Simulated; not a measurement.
# Cd2SiPS6, a composed functional: a self-consistent calculation at fixed positions

Program: an electronic-structure code (development build), plane waves with its own PAW datasets. The cell is a crystal's, with a point defect. It was generated, and needn't be a real material.

## Input

Lengths are in Å, energies in eV and positions fractional. Keys for the starting density, mixing and convergence are left out.

```yaml
crystal:
  lattice:
    - [3.160564, 5.433709, 0.00744]
    - [-3.137361, 5.420313, -0.001999]
    - [-3.135243, 1.805581, 6.55023]
  atoms:
    - { symbol: Cd, position: [0.336492, 0.308759, 0.000889] }
    - { symbol: Cd, position: [0.65642, 0.636669, 0.001101] }
    - { symbol: Si, position: [0.078642, 0.877577, 0.16971] }
    - { symbol: P, position: [0.952425, 0.112394, 0.818916] }
    - { symbol: S, position: [0.803922, 0.103464, 0.291365] }
    - { symbol: S, position: [0.089158, 0.508, 0.260014] }
    - { symbol: S, position: [0.412199, 0.793412, 0.275498] }
    - { symbol: S, position: [0.258045, 0.882461, 0.735658] }
    - { symbol: S, position: [0.906481, 0.491317, 0.743161] }
    - { symbol: S, position: [0.60311, 0.165458, 0.734861] }
kpoints:
  mp_grid: { grid: [4, 4, 3], shift: [0.0, 0.0, 0.5] }
magnetization:
  spin_polarized: false
scf:
  occupations: { method: fermi_dirac }
  lower_state_search: "off"
hamiltonian:
  pseudopotentials: { kind: paw }
  xc: { exchange: r2scan, correlation: pbe }
basis:
  ecutwfc: 500
```

## Result

- Free energy: -23374.0622 eV per cell, -2337.4062 eV per atom (its zero depends on the PAW datasets)
- Energy extrapolated to zero smearing: -23373.9731 eV per cell
- Valence electrons: 85
- k-points at the start of the run: 26
- Spin: not polarised

Electrons near each atom are the smooth valence density's integral over a sphere (radii in Å: Cd 1.40, Si 1.40, P 1.39, S 1.32). The spheres may overlap, only waves up to 11 Å⁻¹ are summed, and the values aren't ionic charges.

| Atom | Electrons |
|---|---|
| Cd 1 | 18.49 |
| Cd 2 | 18.62 |
| Si 3 | 4.35 |
| P 4 | 5.32 |
| S 5 | 5.33 |
| S 6 | 5.37 |
| S 7 | 5.50 |
| S 8 | 5.46 |
| S 9 | 5.43 |
| S 10 | 5.34 |

Long-wave Fourier components of the smooth valence density, as its integral over the cell times exp(-iG·r), in electrons:

| h k l | d, Å | Re | Im |
|---|---|---|---|
| 0 0 1 | 6.554 | 35.5 | 0.76 |
| 1 0 0 | 5.263 | -11.5 | -0.42 |
| 0 1 1 | 5.238 | -10.0 | -1.17 |
| 1 1 0 | 5.230 | -8.40 | -4.59 |
| 1 0 -1 | 4.765 | -12.3 | -0.60 |
| 0 1 0 | 4.762 | -11.5 | -2.62 |
| 1 1 1 | 4.753 | -9.42 | -3.80 |
| 1 0 1 | 3.658 | -16.5 | -1.05 |
| 0 1 2 | 3.643 | -15.6 | -1.57 |
| 1 1 -1 | 3.641 | -15.3 | -2.50 |
| 0 0 2 | 3.277 | 9.29 | 1.57 |
| 0 1 -1 | 3.190 | -17.5 | -3.67 |
| 1 1 2 | 3.186 | -13.6 | 0.04 |
| 1 0 -2 | 3.186 | -15.9 | -1.16 |

This state isn't known to be the ground state.
